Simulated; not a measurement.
# Se4Re4, PBE with spin-orbit coupling: a self-consistent calculation at fixed positions

Program: an electronic-structure code (development build), plane waves with its own PAW datasets. The cell is a known structure type with other elements put in, at an estimated volume. It was generated, and needn't be a real material.

## Input

Lengths are in Å, energies in eV and positions fractional. Keys for the starting density, mixing and convergence are left out.

```yaml
crystal:
  lattice:
    - [5.52004773, 0.0, 0.0]
    - [0.0, 3.5981186, 0.0]
    - [0.0, 0.0, 5.85088772]
  atoms:
    - { symbol: Se, position: [0.22, 0.25, 0.005] }
    - { symbol: Se, position: [0.28, 0.75, 0.505] }
    - { symbol: Se, position: [0.72, 0.25, 0.495] }
    - { symbol: Se, position: [0.78, 0.75, 0.995] }
    - { symbol: Re, position: [0.6, 0.25, 0.16], spin: 2, spin_axis: [0.0, 0.0, 1.0] }
    - { symbol: Re, position: [0.9, 0.75, 0.66], spin: 2, spin_axis: [0.0, 0.0, 1.0] }
    - { symbol: Re, position: [0.1, 0.25, 0.34], spin: 2, spin_axis: [0.0, 0.0, 1.0] }
    - { symbol: Re, position: [0.4, 0.75, 0.84], spin: 2, spin_axis: [0.0, 0.0, 1.0] }
kpoints:
  mp_grid: { grid: [3, 5, 3], shift: [0.0, 0.0, 0.0] }
magnetization:
  noncollinear: true
  spin_orbit: true
scf:
  occupations: { method: fermi_dirac, width: 0.0372 }
hamiltonian:
  pseudopotentials: { kind: paw_fr }
  xc: pbe
basis:
  ecutwfc: 420
```

## Result

- Free energy: -65441.6380 eV per cell, -8180.2047 eV per atom (its zero depends on the PAW datasets)
- Energy extrapolated to zero smearing: -65441.6259 eV per cell
- Valence electrons: 124
- k-points at the start of the run: 12
- Spin: spinor wavefunctions, with every site's spin moment under 0.01 μB

Electrons near each atom are the smooth valence density's integral over a sphere (radii in Å: Se 1.40, Re 1.40). The spheres may overlap, only waves up to 11 Å⁻¹ are summed, and the values aren't ionic charges.

| Atom | Electrons |
|---|---|
| Se 1 | 16.58 |
| Se 2 | 16.58 |
| Se 3 | 16.58 |
| Se 4 | 16.58 |
| Re 5 | 14.76 |
| Re 6 | 14.76 |
| Re 7 | 14.76 |
| Re 8 | 14.76 |

Long-wave Fourier components of the smooth valence density, as its integral over the cell times exp(-iG·r), in electrons:

| h k l | d, Å | Re | Im |
|---|---|---|---|
| 1 0 1 | 4.015 | -8.94 | 0.00 |
| 1 0 -1 | 4.015 | -8.94 | 0.00 |
| 0 1 1 | 3.065 | -30.1 | 0.00 |
| 0 1 -1 | 3.065 | 30.1 | 0.00 |
| 0 0 2 | 2.925 | 28.8 | 0.00 |
| 2 0 0 | 2.760 | -29.0 | 0.00 |
| 1 1 1 | 2.680 | -30.3 | 0.00 |
| 1 1 -1 | 2.680 | -30.3 | 0.00 |
| 1 -1 1 | 2.680 | 30.3 | 0.00 |
| 1 -1 -1 | 2.680 | 30.3 | 0.00 |
| 1 0 2 | 2.585 | 12.4 | 0.00 |
| 1 0 -2 | 2.585 | -12.4 | 0.00 |
| 2 0 1 | 2.496 | -21.9 | 0.00 |
| 2 0 -1 | 2.496 | 21.9 | 0.00 |

This state isn't known to be the ground state.
